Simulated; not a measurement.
# Sn2Cu2S, a composed functional: a self-consistent calculation at fixed positions

Program: an electronic-structure code (development build), plane waves with its own PAW datasets. The cell is a known structure type with other elements put in, at an estimated volume. It was generated, and needn't be a real material.

## Input

Lengths are in Å, energies in eV and positions fractional. Keys for the starting density, mixing and convergence are left out.

```yaml
crystal:
  lattice:
    - [0.0, -1.94468, 3.268375]
    - [0.796238, -1.774201, -3.268375]
    - [9.082728, 0.0, 0.0]
  atoms:
    - { symbol: Sn, position: [0.608, 0.216, 0.176] }
    - { symbol: Sn, position: [0.392, 0.784, 0.824] }
    - { symbol: Cu, position: [0.212, 0.424, 0.364] }
    - { symbol: Cu, position: [0.788, 0.576, 0.636] }
    - { symbol: S, position: [0.0, 0.0, 0.0] }
kpoints:
  mp_grid: { grid: [4, 4, 1], shift: [0, 0, 0] }
magnetization:
  spin_polarized: false
scf:
  occupations: { method: methfessel_paxton, width: 0.0103 }
hamiltonian:
  pseudopotentials: { kind: paw }
  xc: { preset: r2scan0, exx: 0.114 }
basis:
  ecutwfc: 500
```

## Result

The hybrid ran on the mesh above. Its free energy and density were then corrected to a 6×6×2 mesh, by adding the change that an r2SCAN run showed between the two meshes.

- Free energy: -26240.9436 eV per cell, -5248.1887 eV per atom (its zero depends on the PAW datasets)
- Valence electrons: 72
- k-points at the start of the run: 7
- Spin: not polarised

Electrons near each atom are the smooth valence density's integral over a sphere (radii in Å: Sn 1.40, Cu 1.40, S 1.32). The spheres may overlap, only waves up to 11 Å⁻¹ are summed, and the values aren't ionic charges.

| Atom | Electrons |
|---|---|
| Sn 1 | 12.21 |
| Sn 2 | 12.21 |
| Cu 3 | 18.24 |
| Cu 4 | 18.24 |
| S 5 | 5.44 |

Long-wave Fourier components of the smooth valence density, as its integral over the cell times exp(-iG·r), in electrons:

| h k l | d, Å | Re | Im |
|---|---|---|---|
| 0 0 1 | 8.813 | -7.09 | 0.00 |
| 0 0 2 | 4.407 | -13.2 | 0.00 |
| 1 0 0 | 3.268 | -3.44 | 0.00 |
| 1 -1 0 | 3.268 | -3.44 | 0.00 |
| 0 1 1 | 3.268 | -3.42 | 0.00 |
| 1 0 1 | 3.196 | -20.1 | 0.00 |
| 1 -1 -1 | 3.196 | -20.1 | 0.00 |
| 0 1 0 | 3.196 | -20.1 | 0.00 |
| 1 0 -1 | 2.948 | 4.85 | 0.00 |
| 0 1 2 | 2.948 | 4.84 | 0.00 |
| 1 -1 1 | 2.948 | 4.85 | 0.00 |
| 0 0 3 | 2.938 | 11.2 | 0.00 |
| 1 0 2 | 2.796 | 43.2 | 0.00 |
| 0 1 -1 | 2.796 | 43.3 | 0.00 |

This state isn't known to be the ground state.
